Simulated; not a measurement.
# Mn8Au4, PBE: a self-consistent calculation at fixed positions

Program: an electronic-structure code (development build), plane waves with its own PAW datasets. The cell is a slab in vacuum. It was generated, and needn't be a real material.

## Input

Lengths are in Å, energies in eV and positions fractional. Keys for the starting density, mixing and convergence are left out.

```yaml
crystal:
  lattice:
    - [3.341822, 0.0, 0.0]
    - [1.815632, 4.405558, 0.0]
    - [0.0, 0.0, 28.28558613]
  atoms:
    - { symbol: Mn, position: [0.221215, 0.430374, 0.30050641] }
    - { symbol: Mn, position: [0.170466, 0.66916, 0.40722787] }
    - { symbol: Mn, position: [0.097369, 0.990461, 0.51596915] }
    - { symbol: Mn, position: [0.941807, 0.254242, 0.63014211] }
    - { symbol: Mn, position: [0.623099, 0.819717, 0.34147664] }
    - { symbol: Mn, position: [0.532197, 0.182332, 0.44626093] }
    - { symbol: Mn, position: [0.369897, 0.390159, 0.55741232] }
    - { symbol: Mn, position: [0.223683, 0.645546, 0.6627321] }
    - { symbol: Au, position: [0.952216, 0.225866, 0.36973277] }
    - { symbol: Au, position: [0.852893, 0.520685, 0.49265314] }
    - { symbol: Au, position: [0.705964, 0.835922, 0.59523065] }
    - { symbol: Au, position: [0.539276, 0.083801, 0.69949359] }
kpoints:
  mp_grid: { grid: [6, 4, 1], shift: [0.5, 0.5, 0.0] }
magnetization:
  spin_polarized: false
scf:
  occupations: { method: fermi_dirac }
  lower_state_search: "off"
hamiltonian:
  pseudopotentials: { kind: paw }
  xc: pbe
efield:
  axis: 3
  dipole_correction: true
  amplitude: 0.292
basis:
  ecutwfc: 420
```

## Result

- Free energy: -83774.9414 eV per cell, -6981.2451 eV per atom (its zero depends on the PAW datasets)
- Energy extrapolated to zero smearing: -83774.4485 eV per cell
- Valence electrons: 196
- k-points at the start of the run: 12
- Spin: not polarised

Electrons near each atom are the smooth valence density's integral over a sphere (radii in Å: Mn 1.40, Au 1.40). The spheres may overlap, only waves up to 11 Å⁻¹ are summed, and the values aren't ionic charges.

| Atom | Electrons |
|---|---|
| Mn 1 | 14.11 |
| Mn 2 | 14.38 |
| Mn 3 | 14.44 |
| Mn 4 | 14.48 |
| Mn 5 | 14.45 |
| Mn 6 | 14.45 |
| Mn 7 | 14.54 |
| Mn 8 | 14.36 |
| Au 9 | 18.06 |
| Au 10 | 18.10 |
| Au 11 | 18.00 |
| Au 12 | 17.79 |

Long-wave Fourier components of the smooth valence density, as its integral over the cell times exp(-iG·r), in electrons:

| h k l | d, Å | Re | Im |
|---|---|---|---|
| 0 0 1 | 28.286 | -139 | 4.40 |
| 0 0 2 | 14.143 | 26.3 | -3.57 |
| 0 0 3 | 9.428 | 40.5 | 0.17 |
| 0 0 4 | 7.071 | -26.7 | -0.55 |
| 0 0 5 | 5.657 | -14.9 | 4.94 |
| 0 0 6 | 4.714 | 26.3 | -6.97 |
| 0 1 0 | 4.406 | -3.89 | -11.7 |
| 0 1 1 | 4.353 | 3.93 | 21.7 |
| 0 1 -1 | 4.353 | 5.12 | -7.43 |
| 0 1 2 | 4.206 | -2.34 | -7.41 |
| 0 1 -2 | 4.206 | -8.47 | 6.71 |
| 0 0 7 | 4.041 | -8.65 | 3.06 |
| 0 1 3 | 3.991 | -0.53 | -8.69 |
| 0 1 -3 | 3.991 | 11.0 | 11.7 |

This state isn't known to be the ground state.
